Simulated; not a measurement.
# Na4Tl8Cr2, PBE: a self-consistent calculation at fixed positions

Program: an electronic-structure code (development build), plane waves with its own PAW datasets. The cell is disordered. It was generated, and needn't be a real material.

## Input

Lengths are in Å, energies in eV and positions fractional. Keys for the starting density, mixing and convergence are left out.

```yaml
crystal:
  lattice:
    - [6.189304, -0.051953, 0.855235]
    - [1.267518, 7.918649, -0.148405]
    - [-0.037163, 0.972174, 7.057204]
  atoms:
    - { symbol: Na, position: [0.296242, 0.669996, 0.888976] }
    - { symbol: Na, position: [0.808229, 0.543847, 0.963486] }
    - { symbol: Na, position: [0.419445, 0.123251, 0.371355] }
    - { symbol: Na, position: [0.750839, 0.819576, 0.247598] }
    - { symbol: Tl, position: [0.763866, 0.263335, 0.734762] }
    - { symbol: Tl, position: [0.253323, 0.298554, 0.000563] }
    - { symbol: Tl, position: [0.229745, 0.839038, 0.247719] }
    - { symbol: Tl, position: [0.980599, 0.732838, 0.596761] }
    - { symbol: Cr, position: [0.948487, 0.953695, 0.881712] }
    - { symbol: Cr, position: [0.93252, 0.106091, 0.399571] }
    - { symbol: Tl, position: [0.176998, 0.386753, 0.610241] }
    - { symbol: Tl, position: [0.419607, 0.49025, 0.252538] }
    - { symbol: Tl, position: [0.604548, 0.578106, 0.561803] }
    - { symbol: Tl, position: [0.481074, 0.004372, 0.826155] }
kpoints:
  mp_grid: { grid: [3, 3, 3], shift: [0.0, 0.0, 0.0] }
magnetization:
  spin_polarized: false
scf:
  occupations: { method: fermi_dirac }
  lower_state_search: "off"
hamiltonian:
  pseudopotentials: { kind: paw }
  xc: pbe
basis:
  ecutwfc: 420
```

## Result

- Free energy: -104243.4497 eV per cell, -7445.9607 eV per atom (its zero depends on the PAW datasets)
- Energy extrapolated to zero smearing: -104243.1218 eV per cell
- Valence electrons: 168
- k-points at the start of the run: 14
- Spin: not polarised

Electrons near each atom are the smooth valence density's integral over a sphere (radii in Å: Na 1.40, Tl 1.40, Cr 1.40). The spheres may overlap, only waves up to 11 Å⁻¹ are summed, and the values aren't ionic charges.

| Atom | Electrons |
|---|---|
| Na 1 | 8.47 |
| Na 2 | 8.34 |
| Na 3 | 8.38 |
| Na 4 | 8.42 |
| Tl 5 | 11.47 |
| Tl 6 | 11.36 |
| Tl 7 | 11.41 |
| Tl 8 | 11.45 |
| Cr 9 | 12.90 |
| Cr 10 | 12.82 |
| Tl 11 | 11.43 |
| Tl 12 | 11.45 |
| Tl 13 | 11.44 |
| Tl 14 | 11.32 |

Long-wave Fourier components of the smooth valence density, as its integral over the cell times exp(-iG·r), in electrons:

| h k l | d, Å | Re | Im |
|---|---|---|---|
| 0 1 0 | 7.896 | 1.60 | 2.69 |
| 0 0 1 | 7.030 | -5.21 | 10.8 |
| 1 0 0 | 6.141 | 5.58 | -6.18 |
| 0 1 1 | 5.528 | 11.1 | -2.14 |
| 1 1 0 | 5.194 | 10.4 | 11.4 |
| 0 1 -1 | 5.011 | -2.60 | 8.67 |
| 1 0 1 | 4.912 | -16.2 | 2.00 |
| 1 -1 0 | 4.563 | 19.0 | 1.77 |
| 1 1 1 | 4.543 | -7.20 | -4.22 |
| 1 0 -1 | 4.383 | 8.19 | -17.7 |
| 0 2 0 | 3.948 | 4.79 | -1.62 |
| 1 1 -1 | 3.888 | -2.83 | 5.43 |
| 1 -1 1 | 3.877 | -2.73 | -18.9 |
| 1 -1 -1 | 3.779 | -4.99 | 14.8 |

This state isn't known to be the ground state.
